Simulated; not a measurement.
# Na4Be4As3, a composed functional: a self-consistent calculation at fixed positions

Program: an electronic-structure code (development build), plane waves with its own PAW datasets. The cell is a crystal's, with a point defect. It was generated, and needn't be a real material.

## Input

Lengths are in Å, energies in eV and positions fractional. Keys for the starting density, mixing and convergence are left out.

```yaml
crystal:
  lattice:
    - [5.74313, 3.234315, -0.028885]
    - [-1.982174, 3.351744, -0.045396]
    - [3.88199, -0.170336, 9.120349]
  atoms:
    - { symbol: Na, position: [0.999392, 0.003806, 0.026569] }
    - { symbol: Na, position: [0.517587, 0.542072, 0.993518] }
    - { symbol: Na, position: [0.238008, 0.772754, 0.50343] }
    - { symbol: Na, position: [0.750562, 0.212921, 0.514044] }
    - { symbol: Be, position: [0.279301, 0.36884, 0.772503] }
    - { symbol: Be, position: [0.797231, 0.85921, 0.740242] }
    - { symbol: Be, position: [0.197131, 0.109343, 0.252821] }
    - { symbol: Be, position: [0.70597, 0.615198, 0.25212] }
    - { symbol: As, position: [0.054536, 0.591882, 0.245969] }
    - { symbol: As, position: [0.541931, 0.144863, 0.257028] }
    - { symbol: As, position: [0.472934, 0.908571, 0.768391] }
kpoints:
  mp_grid: { grid: [3, 5, 2], shift: [0.0, 0.0, 0.0] }
magnetization:
  spin_polarized: false
scf:
  occupations: { method: gaussian, width: 0.066 }
  lower_state_search: "off"
hamiltonian:
  pseudopotentials: { kind: paw }
  xc: { exchange: r2scan, correlation: pbesol }
basis:
  ecutwfc: 500
```

## Result

- Free energy: -20949.4274 eV per cell, -1904.4934 eV per atom (its zero depends on the PAW datasets)
- Energy extrapolated to zero smearing: -20949.4229 eV per cell
- Valence electrons: 89
- k-points at the start of the run: 16
- Spin: not polarised

Electrons near each atom are the smooth valence density's integral over a sphere (radii in Å: Na 1.40, Be 1.31, As 1.40). The spheres may overlap, only waves up to 11 Å⁻¹ are summed, and the values aren't ionic charges.

| Atom | Electrons |
|---|---|
| Na 1 | 8.26 |
| Na 2 | 8.24 |
| Na 3 | 8.22 |
| Na 4 | 8.22 |
| Be 5 | 1.51 |
| Be 6 | 1.61 |
| Be 7 | 2.02 |
| Be 8 | 1.97 |
| As 9 | 14.37 |
| As 10 | 14.32 |
| As 11 | 14.32 |

Long-wave Fourier components of the smooth valence density, as its integral over the cell times exp(-iG·r), in electrons:

| h k l | d, Å | Re | Im |
|---|---|---|---|
| 0 0 1 | 9.110 | 1.37 | -14.5 |
| 1 0 0 | 6.215 | -12.6 | -2.36 |
| 1 0 1 | 6.179 | -0.72 | -14.3 |
| 0 0 2 | 4.555 | -11.9 | 0.00 |
| 1 0 -1 | 4.486 | -1.94 | 13.3 |
| 1 0 2 | 4.446 | 13.5 | -4.02 |
| 0 1 -1 | 3.825 | 6.77 | -8.37 |
| 0 1 0 | 3.788 | 10.1 | 5.46 |
| 1 -1 1 | 3.383 | 11.4 | 9.75 |
| 1 1 0 | 3.321 | 7.05 | 9.60 |
| 0 1 -2 | 3.313 | -2.86 | -1.10 |
| 2 0 1 | 3.295 | 11.1 | -8.96 |
| 0 1 1 | 3.243 | -10.0 | 12.5 |
| 1 0 -2 | 3.201 | 9.22 | 9.94 |

This state isn't known to be the ground state.
